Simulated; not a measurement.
# Cd4Mg4, PBE: a self-consistent calculation at fixed positions

Program: an electronic-structure code (development build), plane waves with its own PAW datasets. The cell is strained, with displaced atoms. It was generated, and needn't be a real material.

## Input

Lengths are in Å, energies in eV and positions fractional. Keys for the starting density, mixing and convergence are left out.

```yaml
crystal:
  lattice:
    - [5.081626, 0.057298, 0.018813]
    - [0.073887, 6.403945, -0.064444]
    - [0.019834, -0.05269, 5.299129]
  atoms:
    - { symbol: Cd, position: [0.25966, 0.01041, 0.185406] }
    - { symbol: Cd, position: [0.236682, 0.48928, 0.163613] }
    - { symbol: Cd, position: [0.75207, 0.995466, 0.810437] }
    - { symbol: Cd, position: [0.766102, 0.500329, 0.807612] }
    - { symbol: Mg, position: [0.283991, 0.255487, 0.676303] }
    - { symbol: Mg, position: [0.228229, 0.742714, 0.647363] }
    - { symbol: Mg, position: [0.77537, 0.261245, 0.312512] }
    - { symbol: Mg, position: [0.761275, 0.740174, 0.324832] }
kpoints:
  mp_grid: { grid: [4, 3, 4], shift: [0.0, 0.0, 0.5] }
magnetization:
  spin_polarized: false
scf:
  occupations: { method: fermi_dirac }
  lower_state_search: "off"
hamiltonian:
  pseudopotentials: { kind: paw }
  xc: pbe
basis:
  ecutwfc: 420
```

## Result

- Free energy: -40713.6364 eV per cell, -5089.2045 eV per atom (its zero depends on the PAW datasets)
- Energy extrapolated to zero smearing: -40713.5929 eV per cell
- Valence electrons: 120
- k-points at the start of the run: 24
- Spin: not polarised

Electrons near each atom are the smooth valence density's integral over a sphere (radii in Å: Cd 1.40, Mg 1.40). The spheres may overlap, only waves up to 11 Å⁻¹ are summed, and the values aren't ionic charges.

| Atom | Electrons |
|---|---|
| Cd 1 | 18.76 |
| Cd 2 | 18.80 |
| Cd 3 | 18.76 |
| Cd 4 | 18.80 |
| Mg 5 | 8.89 |
| Mg 6 | 8.89 |
| Mg 7 | 8.89 |
| Mg 8 | 8.89 |

Long-wave Fourier components of the smooth valence density, as its integral over the cell times exp(-iG·r), in electrons:

| h k l | d, Å | Re | Im |
|---|---|---|---|
| 0 1 0 | 6.402 | -1.92 | -1.85 |
| 0 0 1 | 5.298 | 12.1 | 0.49 |
| 1 0 0 | 5.080 | 3.67 | 0.15 |
| 0 1 -1 | 4.123 | 0.93 | -1.92 |
| 0 1 1 | 4.042 | -2.67 | -3.25 |
| 1 1 0 | 4.025 | -6.34 | 1.70 |
| 1 -1 0 | 3.936 | -1.21 | -2.42 |
| 1 0 1 | 3.681 | -28.1 | -2.14 |
| 1 0 -1 | 3.653 | 28.5 | -0.39 |
| 1 1 -1 | 3.215 | 2.10 | -0.29 |
| 0 2 0 | 3.201 | 27.0 | 0.76 |
| 1 1 1 | 3.195 | -7.99 | 2.16 |
| 1 -1 1 | 3.188 | 0.89 | 3.41 |
| 1 -1 -1 | 3.132 | -0.29 | 2.84 |

This state isn't known to be the ground state.
